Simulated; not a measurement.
# O8Lu2V2, PBE: a self-consistent calculation at fixed positions

Program: an electronic-structure code (development build), plane waves with its own PAW datasets. The cell is strained, with displaced atoms. It was generated, and needn't be a real material.

## Input

Lengths are in Å, energies in eV and positions fractional. Keys for the starting density, mixing and convergence are left out.

```yaml
crystal:
  lattice:
    - [-3.3126766, 3.45445391, 3.06171123]
    - [3.3451529, -3.49251453, 3.1415923]
    - [3.46080691, 3.64064483, -3.1048138]
  atoms:
    - { symbol: O, position: [0.54470499, 0.3714757, 0.2012015] }
    - { symbol: O, position: [0.10067782, 0.42639926, 0.33356837] }
    - { symbol: O, position: [0.16821098, 0.35311745, 0.82288578] }
    - { symbol: O, position: [0.08969796, 0.77379473, 0.6865597] }
    - { symbol: O, position: [0.19892883, 0.90786557, 0.30844164] }
    - { symbol: O, position: [0.65377294, 0.46365062, 0.81035237] }
    - { symbol: O, position: [0.58947558, 0.89663553, 0.67746233] }
    - { symbol: O, position: [0.65074711, 0.84166297, 0.19064729] }
    - { symbol: Lu, position: [0.97864345, 0.98711139, 0.00598185] }
    - { symbol: Lu, position: [0.76331636, 0.2411243, 0.50726293] }
    - { symbol: V, position: [0.51229704, 0.52282267, 0.00519649] }
    - { symbol: V, position: [0.28858004, 0.75556684, 0.49585802] }
kpoints:
  mp_grid: { grid: [4, 4, 4], shift: [0.5, 0.0, 0.5] }
magnetization:
  spin_polarized: false
scf:
  occupations: { method: fermi_dirac }
  lower_state_search: "off"
hamiltonian:
  pseudopotentials: { kind: paw }
  xc: pbe
basis:
  ecutwfc: 420
```

## Result

- Free energy: -39839.2201 eV per cell, -3319.9350 eV per atom (its zero depends on the PAW datasets)
- Energy extrapolated to zero smearing: -39839.2201 eV per cell
- Valence electrons: 124
- k-points at the start of the run: 32
- Spin: not polarised

Electrons near each atom are the smooth valence density's integral over a sphere (radii in Å: O 0.95, Lu 1.40, V 1.40). The spheres may overlap, only waves up to 11 Å⁻¹ are summed, and the values aren't ionic charges.

| Atom | Electrons |
|---|---|
| O 1 | 5.74 |
| O 2 | 5.99 |
| O 3 | 5.84 |
| O 4 | 5.69 |
| O 5 | 5.75 |
| O 6 | 5.89 |
| O 7 | 6.14 |
| O 8 | 6.05 |
| Lu 9 | 22.88 |
| Lu 10 | 22.91 |
| V 11 | 16.81 |
| V 12 | 16.70 |

Long-wave Fourier components of the smooth valence density, as its integral over the cell times exp(-iG·r), in electrons:

| h k l | d, Å | Re | Im |
|---|---|---|---|
| 0 0 1 | 5.016 | -1.15 | -0.65 |
| 1 -1 0 | 4.806 | 1.07 | 6.46 |
| 0 1 -1 | 4.698 | 4.40 | 11.1 |
| 1 0 0 | 4.639 | 6.85 | 11.3 |
| 0 1 0 | 4.608 | 7.31 | -2.93 |
| 1 0 -1 | 4.558 | 8.50 | -4.06 |
| 1 -1 1 | 3.545 | 60.6 | -5.21 |
| 1 -1 -1 | 3.401 | 60.1 | -0.66 |
| 1 1 -1 | 3.101 | 0.80 | 5.41 |
| 0 1 -2 | 2.851 | 4.39 | 0.96 |
| 1 0 1 | 2.837 | 2.57 | -0.61 |
| 0 1 1 | 2.791 | 3.32 | 4.64 |
| 1 -2 1 | 2.784 | 4.19 | 0.12 |
| 1 0 -2 | 2.781 | -0.18 | 4.91 |

This state isn't known to be the ground state.
